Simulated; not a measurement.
# Na5ReO6, PBE: a self-consistent calculation at fixed positions

Program: an electronic-structure code (development build), plane waves with its own PAW datasets. The cell is strained, with displaced atoms. It was generated, and needn't be a real material.

## Input

Lengths are in Å, energies in eV and positions fractional. Keys for the starting density, mixing and convergence are left out.

```yaml
crystal:
  lattice:
    - [2.664389, 4.370686, -0.105141]
    - [2.851071, -4.492293, 0.320029]
    - [1.751779, 0.211912, -4.976281]
  atoms:
    - { symbol: Na, position: [0.682551, 0.323808, 0.008223] }
    - { symbol: Na, position: [0.346325, 0.663136, 0.963356] }
    - { symbol: Na, position: [0.840451, 0.181503, 0.484747] }
    - { symbol: Na, position: [0.173449, 0.827974, 0.492831] }
    - { symbol: Na, position: [0.511996, 0.462539, 0.495981] }
    - { symbol: Re, position: [0.978528, 0.015628, 0.967523] }
    - { symbol: O, position: [0.633206, 0.930838, 0.22625] }
    - { symbol: O, position: [0.072515, 0.356681, 0.800105] }
    - { symbol: O, position: [0.328883, 0.080474, 0.777261] }
    - { symbol: O, position: [0.933404, 0.671092, 0.21005] }
    - { symbol: O, position: [0.789432, 0.789748, 0.789399] }
    - { symbol: O, position: [0.19101, 0.215791, 0.210439] }
kpoints:
  mp_grid: { grid: [4, 4, 4], shift: [0.5, 0.0, 0.0] }
magnetization:
  spin_polarized: false
scf:
  occupations: { method: fermi_dirac }
  lower_state_search: "off"
hamiltonian:
  pseudopotentials: { kind: paw }
  xc: pbe
basis:
  ecutwfc: 420
```

## Result

- Free energy: -21706.0057 eV per cell, -1808.8338 eV per atom (its zero depends on the PAW datasets)
- Energy extrapolated to zero smearing: -21706.0057 eV per cell
- Valence electrons: 96
- k-points at the start of the run: 32
- Spin: not polarised

Electrons near each atom are the smooth valence density's integral over a sphere (radii in Å: Na 1.40, Re 1.40, O 0.95). The spheres may overlap, only waves up to 11 Å⁻¹ are summed, and the values aren't ionic charges.

| Atom | Electrons |
|---|---|
| Na 1 | 8.98 |
| Na 2 | 8.98 |
| Na 3 | 8.90 |
| Na 4 | 8.81 |
| Na 5 | 8.75 |
| Re 6 | 16.22 |
| O 7 | 5.84 |
| O 8 | 5.93 |
| O 9 | 5.96 |
| O 10 | 5.75 |
| O 11 | 5.97 |
| O 12 | 5.78 |

Long-wave Fourier components of the smooth valence density, as the integral over the cell of the density times exp(-iG·r), in electrons:

| h k l | d, Å | Re | Im |
|---|---|---|---|
| 0 0 1 | 5.024 | 10.9 | 1.93 |
| 0 1 0 | 4.669 | 9.12 | -3.25 |
| 1 -1 0 | 4.413 | 8.98 | 1.72 |
| 1 0 0 | 4.385 | 10.1 | 1.52 |
| 1 0 1 | 3.931 | 9.68 | 2.56 |
| 0 1 1 | 3.857 | 4.79 | 0.62 |
| 1 -1 1 | 3.485 | 3.06 | 7.89 |
| 1 -1 -1 | 3.168 | 4.63 | 2.57 |
| 0 1 -1 | 3.104 | 1.40 | 0.08 |
| 1 0 -1 | 2.905 | -1.02 | 0.58 |
| 1 1 1 | 2.684 | -0.61 | 0.76 |
| 1 -2 0 | 2.650 | -1.30 | 2.93 |
| 1 1 0 | 2.632 | 16.7 | -0.48 |
| 1 0 2 | 2.526 | -1.54 | 4.54 |

This state isn't known to be the ground state.
